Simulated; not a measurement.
# C5Sc, PBE: a self-consistent calculation at fixed positions

Program: an electronic-structure code (development build), plane waves with its own PAW datasets. The cell is a known structure type with other elements put in, at an estimated volume. It was generated, and needn't be a real material.

## Input

Lengths are in Å, energies in eV and positions fractional. Keys for the starting density, mixing and convergence are left out.

```yaml
crystal:
  lattice:
    - [4.211126, 0.0, 0.0]
    - [-2.105563, 3.646944, 0.0]
    - [0.0, 0.0, 3.455302]
  atoms:
    - { symbol: C, position: [0.5, 0.0, 0.5] }
    - { symbol: C, position: [0.5, 0.5, 0.5] }
    - { symbol: C, position: [0.0, 0.5, 0.5] }
    - { symbol: Sc, position: [0.0, 0.0, 0.0] }
    - { symbol: C, position: [0.3333, 0.6667, 0.0] }
    - { symbol: C, position: [0.6666, 0.3333, 0.0] }
kpoints:
  mp_grid: { grid: [5, 5, 5], shift: [0.0, 0.0, 0.5] }
magnetization:
  spin_polarized: false
scf:
  occupations: { method: fermi_dirac }
  lower_state_search: "off"
hamiltonian:
  pseudopotentials: { kind: paw }
  xc: pbe
basis:
  ecutwfc: 420
```

## Result

- Free energy: -3373.5768 eV per cell, -562.2628 eV per atom (its zero depends on the PAW datasets)
- Energy extrapolated to zero smearing: -3373.5300 eV per cell
- Valence electrons: 31
- k-points at the start of the run: 27
- Spin: not polarised

Electrons near each atom are the smooth valence density's integral over a sphere (radii in Å: C 1.06, Sc 1.40). The spheres may overlap, only waves up to 11 Å⁻¹ are summed, and the values aren't ionic charges.

| Atom | Electrons |
|---|---|
| C 1 | 3.42 |
| C 2 | 3.42 |
| C 3 | 3.42 |
| Sc 4 | 9.72 |
| C 5 | 3.48 |
| C 6 | 3.48 |

Long-wave Fourier components of the smooth valence density, as its integral over the cell times exp(-iG·r), in electrons:

| h k l | d, Å | Re | Im |
|---|---|---|---|
| 0 1 0 | 3.647 | 1.94 | 0.00 |
| 1 0 0 | 3.647 | 1.94 | 0.00 |
| 1 -1 0 | 3.647 | 1.94 | 0.00 |
| 0 0 1 | 3.455 | 4.65 | 0.00 |
| 0 1 1 | 2.508 | 5.29 | 0.00 |
| 0 1 -1 | 2.508 | 5.29 | 0.00 |
| 1 0 1 | 2.508 | 5.29 | 0.00 |
| 1 0 -1 | 2.508 | 5.29 | 0.00 |
| 1 -1 1 | 2.508 | 5.29 | 0.00 |
| 1 -1 -1 | 2.508 | 5.29 | 0.00 |
| 1 1 0 | 2.106 | 5.43 | 0.00 |
| 1 -2 0 | 2.106 | 5.43 | 0.00 |
| 2 -1 0 | 2.106 | 5.43 | 0.00 |
| 0 2 0 | 1.823 | 5.17 | 0.00 |

This state isn't known to be the ground state.
